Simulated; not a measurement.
# Re4Br8, a composed functional: a self-consistent calculation at fixed positions

Program: an electronic-structure code (development build), plane waves with its own PAW datasets. The cell is a known structure type with other elements put in, at an estimated volume. It was generated, and needn't be a real material.

## Input

Lengths are in Å, energies in eV and positions fractional. Keys for the starting density, mixing and convergence are left out.

```yaml
crystal:
  lattice:
    - [6.64081238, 0.0, 0.0]
    - [0.0, 7.79225994, 0.0]
    - [0.0, 0.0, 6.35263927]
  atoms:
    - { symbol: Re, position: [0.0, 0.11, 0.25] }
    - { symbol: Re, position: [0.5, 0.39, 0.75] }
    - { symbol: Re, position: [0.0, 0.89, 0.75] }
    - { symbol: Re, position: [0.5, 0.61, 0.25] }
    - { symbol: Br, position: [0.25, 0.36, 0.125] }
    - { symbol: Br, position: [0.25, 0.14, 0.625] }
    - { symbol: Br, position: [0.75, 0.14, 0.875] }
    - { symbol: Br, position: [0.75, 0.36, 0.375] }
    - { symbol: Br, position: [0.75, 0.64, 0.875] }
    - { symbol: Br, position: [0.75, 0.86, 0.375] }
    - { symbol: Br, position: [0.25, 0.86, 0.125] }
    - { symbol: Br, position: [0.25, 0.64, 0.625] }
kpoints:
  mp_grid: { grid: [3, 3, 3], shift: [0.5, 0.5, 0.0] }
magnetization:
  spin_polarized: false
scf:
  occupations: { method: fermi_dirac }
  lower_state_search: "off"
hamiltonian:
  pseudopotentials: { kind: paw }
  xc: { exchange: b88, correlation: lda }
basis:
  ecutwfc: 420
```

## Result

- Free energy: -66640.9797 eV per cell, -5553.4150 eV per atom (its zero depends on the PAW datasets)
- Energy extrapolated to zero smearing: -66640.6424 eV per cell
- Valence electrons: 116
- k-points at the start of the run: 8
- Spin: not polarised

Electrons near each atom are the smooth valence density's integral over a sphere (radii in Å: Re 1.40, Br 1.40). The spheres may overlap, only waves up to 11 Å⁻¹ are summed, and the values aren't ionic charges.

| Atom | Electrons |
|---|---|
| Re 1 | 13.23 |
| Re 2 | 13.23 |
| Re 3 | 13.23 |
| Re 4 | 13.23 |
| Br 5 | 6.11 |
| Br 6 | 6.11 |
| Br 7 | 6.11 |
| Br 8 | 6.11 |
| Br 9 | 6.11 |
| Br 10 | 6.11 |
| Br 11 | 6.11 |
| Br 12 | 6.11 |

Long-wave Fourier components of the smooth valence density, as its integral over the cell times exp(-iG·r), in electrons:

| h k l | d, Å | Re | Im |
|---|---|---|---|
| 1 1 0 | 5.054 | 36.3 | 0.00 |
| 1 -1 0 | 5.054 | 36.3 | 0.00 |
| 1 1 1 | 3.955 | -26.2 | 0.00 |
| 1 1 -1 | 3.955 | 26.2 | 0.00 |
| 1 -1 1 | 3.955 | 26.2 | 0.00 |
| 1 -1 -1 | 3.955 | -26.2 | 0.00 |
| 0 2 0 | 3.896 | 1.60 | 0.00 |
| 0 2 1 | 3.321 | -16.9 | 0.00 |
| 0 2 -1 | 3.321 | 16.9 | 0.00 |
| 2 0 0 | 3.320 | 9.56 | 0.00 |
| 0 0 2 | 3.176 | -34.6 | 0.00 |
| 1 2 1 | 2.970 | 15.4 | 0.00 |
| 1 2 -1 | 2.970 | 15.4 | 0.00 |
| 1 -2 1 | 2.970 | -15.4 | 0.00 |

This state isn't known to be the ground state.
